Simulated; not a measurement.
# Au3Mo, r2SCAN: a self-consistent calculation at fixed positions

Program: an electronic-structure code (development build), plane waves with its own PAW datasets. The cell is a known structure type with other elements put in, at an estimated volume. It was generated, and needn't be a real material.

## Input

Lengths are in Å, energies in eV and positions fractional. Keys for the starting density, mixing and convergence are left out.

```yaml
crystal:
  lattice:
    - [4.183959, 0.0, 0.0]
    - [0.0, 4.183959, 0.0]
    - [0.0, 0.0, 4.183959]
  atoms:
    - { symbol: Au, position: [0.0, 0.5, 0.5] }
    - { symbol: Au, position: [0.5, 0.0, 0.5] }
    - { symbol: Au, position: [0.5, 0.5, 0.0] }
    - { symbol: Mo, position: [0.0, 0.0, 0.0] }
kpoints:
  mp_grid: { grid: [4, 4, 4], shift: [0.0, 0.0, 0.0] }
magnetization:
  spin_polarized: false
scf:
  occupations: { method: fermi_dirac }
  lower_state_search: "off"
hamiltonian:
  pseudopotentials: { kind: paw }
  xc: r2scan
basis:
  ecutwfc: 500
```

## Result

- Free energy: -44455.7227 eV per cell, -11113.9307 eV per atom (its zero depends on the PAW datasets)
- Energy extrapolated to zero smearing: -44455.5768 eV per cell
- Valence electrons: 71
- k-points at the start of the run: 10
- Spin: not polarised

Electrons near each atom are the smooth valence density's integral over a sphere (radii in Å: Au 1.40, Mo 1.40). The spheres may overlap, only waves up to 11 Å⁻¹ are summed, and the values aren't ionic charges.

| Atom | Electrons |
|---|---|
| Au 1 | 17.87 |
| Au 2 | 17.87 |
| Au 3 | 17.87 |
| Mo 4 | 12.23 |

Long-wave Fourier components of the smooth valence density, as its integral over the cell times exp(-iG·r), in electrons:

| h k l | d, Å | Re | Im |
|---|---|---|---|
| 0 0 1 | 4.184 | -4.68 | 0.00 |
| 0 1 0 | 4.184 | -4.68 | 0.00 |
| 1 0 0 | 4.184 | -4.68 | 0.00 |
| 0 1 1 | 2.958 | -4.08 | 0.00 |
| 0 1 -1 | 2.958 | -4.08 | 0.00 |
| 1 0 1 | 2.958 | -4.08 | 0.00 |
| 1 0 -1 | 2.958 | -4.08 | 0.00 |
| 1 1 0 | 2.958 | -4.08 | 0.00 |
| 1 -1 0 | 2.958 | -4.08 | 0.00 |
| 1 1 1 | 2.416 | 33.7 | 0.00 |
| 1 1 -1 | 2.416 | 33.7 | 0.00 |
| 1 -1 1 | 2.416 | 33.7 | 0.00 |
| 1 -1 -1 | 2.416 | 33.7 | 0.00 |
| 0 0 2 | 2.092 | 27.5 | 0.00 |

This state isn't known to be the ground state.
